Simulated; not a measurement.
# SrMnZr2F11, r2SCAN: a self-consistent calculation at fixed positions

Program: an electronic-structure code (development build), plane waves with its own PAW datasets. The cell is a known structure type with other elements put in, at an estimated volume. It was generated, and needn't be a real material.

## Input

Lengths are in Å, energies in eV and positions fractional. Keys for the starting density, mixing and convergence are left out.

```yaml
crystal:
  lattice:
    - [4.651958, 3.45165, 0.0]
    - [4.651958, -3.45165, 0.0]
    - [3.497492, 0.0, -7.101585]
  atoms:
    - { symbol: Sr, position: [0.0, 0.0, 0.0] }
    - { symbol: Mn, position: [0.0, 0.0, 0.5] }
    - { symbol: Zr, position: [0.50168, 0.50168, 0.76714] }
    - { symbol: Zr, position: [0.49832, 0.49832, 0.23286] }
    - { symbol: F, position: [0.5, 0.5, 0.5] }
    - { symbol: F, position: [0.331, 0.669, 0.0] }
    - { symbol: F, position: [0.669, 0.331, 0.0] }
    - { symbol: F, position: [0.2537, 0.2537, 0.3511] }
    - { symbol: F, position: [0.7463, 0.7463, 0.6489] }
    - { symbol: F, position: [0.2652, 0.2652, 0.8918] }
    - { symbol: F, position: [0.7348, 0.7348, 0.1082] }
    - { symbol: F, position: [0.222, 0.8012, 0.6926] }
    - { symbol: F, position: [0.1988, 0.778, 0.3074] }
    - { symbol: F, position: [0.778, 0.1988, 0.3074] }
    - { symbol: F, position: [0.8012, 0.222, 0.6926] }
kpoints:
  mp_grid: { grid: [4, 4, 3], shift: [0.0, 0.0, 0.0] }
magnetization:
  spin_polarized: false
scf:
  occupations: { method: tetrahedron }
  lower_state_search: "off"
hamiltonian:
  pseudopotentials: { kind: paw }
  xc: r2scan
basis:
  ecutwfc: 500
```

## Result

- Free energy: -24776.9539 eV per cell, -1651.7969 eV per atom (its zero depends on the PAW datasets)
- Valence electrons: 126
- k-points at the start of the run: 17
- Spin: not polarised

Electrons near each atom are the smooth valence density's integral over a sphere (radii in Å: Sr 1.40, Mn 1.40, Zr 1.40, F 0.96). The spheres may overlap, only waves up to 11 Å⁻¹ are summed, and the values aren't ionic charges.

| Atom | Electrons |
|---|---|
| Sr 1 | 8.16 |
| Mn 2 | 14.25 |
| Zr 3 | 10.27 |
| Zr 4 | 10.27 |
| F 5 | 6.78 |
| F 6 | 6.82 |
| F 7 | 6.82 |
| F 8 | 6.74 |
| F 9 | 6.74 |
| F 10 | 6.81 |
| F 11 | 6.81 |
| F 12 | 6.76 |
| F 13 | 6.76 |
| F 14 | 6.76 |
| F 15 | 6.76 |

Long-wave Fourier components of the smooth valence density, as its integral over the cell times exp(-iG·r), in electrons:

| h k l | d, Å | Re | Im |
|---|---|---|---|
| 0 0 1 | 7.102 | -3.86 | 0.00 |
| 0 1 0 | 5.320 | -5.46 | 0.00 |
| 1 0 0 | 5.320 | -5.46 | 0.00 |
| 0 1 1 | 4.984 | -12.6 | 0.00 |
| 1 0 1 | 4.984 | -12.6 | 0.00 |
| 1 1 1 | 4.592 | -5.99 | 0.00 |
| 1 1 0 | 4.173 | 52.4 | 0.00 |
| 0 1 -1 | 3.778 | -8.05 | 0.00 |
| 1 0 -1 | 3.778 | -8.05 | 0.00 |
| 1 1 2 | 3.601 | -0.20 | 0.00 |
| 0 0 2 | 3.551 | 2.54 | 0.00 |
| 1 -1 0 | 3.452 | 32.3 | 0.00 |
| 1 0 2 | 3.433 | 35.8 | 0.00 |
| 0 1 2 | 3.433 | 35.8 | 0.00 |

This state isn't known to be the ground state.
